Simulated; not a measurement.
# F6CdPd, r2SCAN with spin-orbit coupling: a self-consistent calculation at fixed positions

Program: an electronic-structure code (development build), plane waves with its own PAW datasets. The cell is strained, with displaced atoms. It was generated, and needn't be a real material.

## Input

Lengths are in Å, energies in eV and positions fractional. Keys for the starting density, mixing and convergence are left out.

```yaml
crystal:
  lattice:
    - [4.936764, 0.010282, 0.004029]
    - [-2.459478, 4.26146, 0.000447]
    - [-2.46161, 1.419743, 4.668281]
  atoms:
    - { symbol: F, position: [0.247826, 0.075152, 0.744463] }
    - { symbol: F, position: [0.931559, 0.415692, 0.75476] }
    - { symbol: F, position: [0.594284, 0.730888, 0.765843] }
    - { symbol: F, position: [0.750426, 0.903589, 0.261486] }
    - { symbol: F, position: [0.097318, 0.59289, 0.245732] }
    - { symbol: F, position: [0.431164, 0.254486, 0.255278] }
    - { symbol: Cd, position: [0.48329, 0.489951, 0.502201] }
    - { symbol: Pd, position: [0.001376, 0.004778, 0.012608], spin: 1, spin_axis: [-0.45042, 0.25978, 0.85419] }
kpoints:
  mp_grid: { grid: [5, 5, 4], shift: [0.0, 0.5, 0.0] }
magnetization:
  noncollinear: true
  spin_orbit: true
scf:
  occupations: { method: fermi_dirac }
hamiltonian:
  pseudopotentials: { kind: paw_fr }
  xc: r2scan
basis:
  ecutwfc: 500
```

## Result

- Free energy: -20092.3228 eV per cell, -2511.5403 eV per atom (its zero depends on the PAW datasets)
- Energy extrapolated to zero smearing: -20092.3216 eV per cell
- Valence electrons: 80
- k-points at the start of the run: 100
- Spin: spinor wavefunctions, with every site's spin moment under 0.01 μB

Electrons near each atom are the smooth valence density's integral over a sphere (radii in Å: F 0.96, Cd 1.40, Pd 1.40). The spheres may overlap, only waves up to 11 Å⁻¹ are summed, and the values aren't ionic charges.

| Atom | Electrons |
|---|---|
| F 1 | 6.71 |
| F 2 | 6.70 |
| F 3 | 6.71 |
| F 4 | 6.72 |
| F 5 | 6.74 |
| F 6 | 6.71 |
| Cd 7 | 19.42 |
| Pd 8 | 17.30 |

Long-wave Fourier components of the smooth valence density, as its integral over the cell times exp(-iG·r), in electrons:

| h k l | d, Å | Re | Im |
|---|---|---|---|
| 0 0 1 | 4.670 | -1.99 | -0.90 |
| 1 0 0 | 4.096 | -1.97 | -1.88 |
| 0 1 0 | 4.080 | -2.89 | -0.45 |
| 1 -1 -1 | 4.080 | -2.42 | 0.31 |
| 1 0 -1 | 3.649 | 27.4 | 1.76 |
| 0 1 1 | 3.646 | 27.2 | -0.30 |
| 1 -1 0 | 3.644 | 28.5 | 0.44 |
| 1 0 1 | 2.713 | 23.0 | 1.31 |
| 1 -1 -2 | 2.706 | 23.5 | 2.20 |
| 0 1 -1 | 2.705 | 21.6 | 2.27 |
| 1 1 0 | 2.469 | 7.59 | 1.90 |
| 2 -1 -1 | 2.468 | 7.12 | 4.26 |
| 1 -2 -1 | 2.460 | 5.44 | 2.47 |
| 0 1 2 | 2.343 | -2.45 | -2.61 |

This state isn't known to be the ground state.
